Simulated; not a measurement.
# K2CdSe2O6, r2SCAN: a self-consistent calculation at fixed positions

Program: an electronic-structure code (development build), plane waves with its own PAW datasets. The cell is a slab in vacuum. It was generated, and needn't be a real material.

## Input

Lengths are in Å, energies in eV and positions fractional. Keys for the starting density, mixing and convergence are left out.

```yaml
crystal:
  lattice:
    - [5.956442, 0.0, 0.0]
    - [-0.409502, -9.363265, 0.0]
    - [0.0, 0.0, 15.605405]
  atoms:
    - { symbol: K, position: [0.143993, 0.925628, 0.190511] }
    - { symbol: K, position: [0.16343, 0.579981, 0.092906] }
    - { symbol: Cd, position: [0.639864, 0.258245, 0.146798] }
    - { symbol: Se, position: [0.169389, 0.192789, 0.028977] }
    - { symbol: Se, position: [0.659487, 0.930892, 0.034617] }
    - { symbol: O, position: [0.950349, 0.298487, 0.036483] }
    - { symbol: O, position: [0.40558, 0.308137, 0.038451] }
    - { symbol: O, position: [0.669279, 0.509804, 0.154837] }
    - { symbol: O, position: [0.906021, 0.819847, 0.030645] }
    - { symbol: O, position: [0.663347, 0.000359, 0.132562] }
    - { symbol: O, position: [0.433205, 0.819254, 0.02903] }
kpoints:
  mp_grid: { grid: [3, 2, 1], shift: [0.0, 0.5, 0.0] }
magnetization:
  spin_polarized: false
scf:
  occupations: { method: fermi_dirac }
  lower_state_search: "off"
hamiltonian:
  pseudopotentials: { kind: paw }
  xc: r2scan
basis:
  ecutwfc: 500
```

## Result

- Free energy: -25712.1239 eV per cell, -2337.4658 eV per atom (its zero depends on the PAW datasets)
- Energy extrapolated to zero smearing: -25711.9705 eV per cell
- Valence electrons: 106
- k-points at the start of the run: 3
- Spin: not polarised

Electrons near each atom are the smooth valence density's integral over a sphere (radii in Å: K 1.40, Cd 1.40, Se 1.40, O 0.95). The spheres may overlap, only waves up to 11 Å⁻¹ are summed, and the values aren't ionic charges.

| Atom | Electrons |
|---|---|
| K 1 | 7.78 |
| K 2 | 7.78 |
| Cd 3 | 18.49 |
| Se 4 | 15.99 |
| Se 5 | 16.68 |
| O 6 | 5.68 |
| O 7 | 5.64 |
| O 8 | 5.32 |
| O 9 | 5.55 |
| O 10 | 5.77 |
| O 11 | 5.71 |

Long-wave Fourier components of the smooth valence density, as its integral over the cell times exp(-iG·r), in electrons:

| h k l | d, Å | Re | Im |
|---|---|---|---|
| 0 0 1 | 15.605 | 84.0 | -48.9 |
| 0 1 0 | 9.363 | 19.0 | -18.9 |
| 0 1 1 | 8.029 | 5.42 | -19.2 |
| 0 1 -1 | 8.029 | 27.0 | -9.02 |
| 0 0 2 | 7.803 | 38.3 | -63.0 |
| 0 1 2 | 5.994 | -2.39 | -8.30 |
| 0 1 -2 | 5.994 | 26.3 | 2.08 |
| 1 0 0 | 5.951 | -9.32 | 10.7 |
| 1 0 1 | 5.560 | 4.13 | 13.5 |
| 1 0 -1 | 5.560 | -16.0 | -1.63 |
| 0 0 3 | 5.202 | 6.70 | -43.1 |
| 1 -1 0 | 5.125 | -3.54 | 2.47 |
| 1 1 0 | 4.926 | -2.89 | 10.4 |
| 1 -1 1 | 4.869 | -9.30 | 19.6 |

This state isn't known to be the ground state.
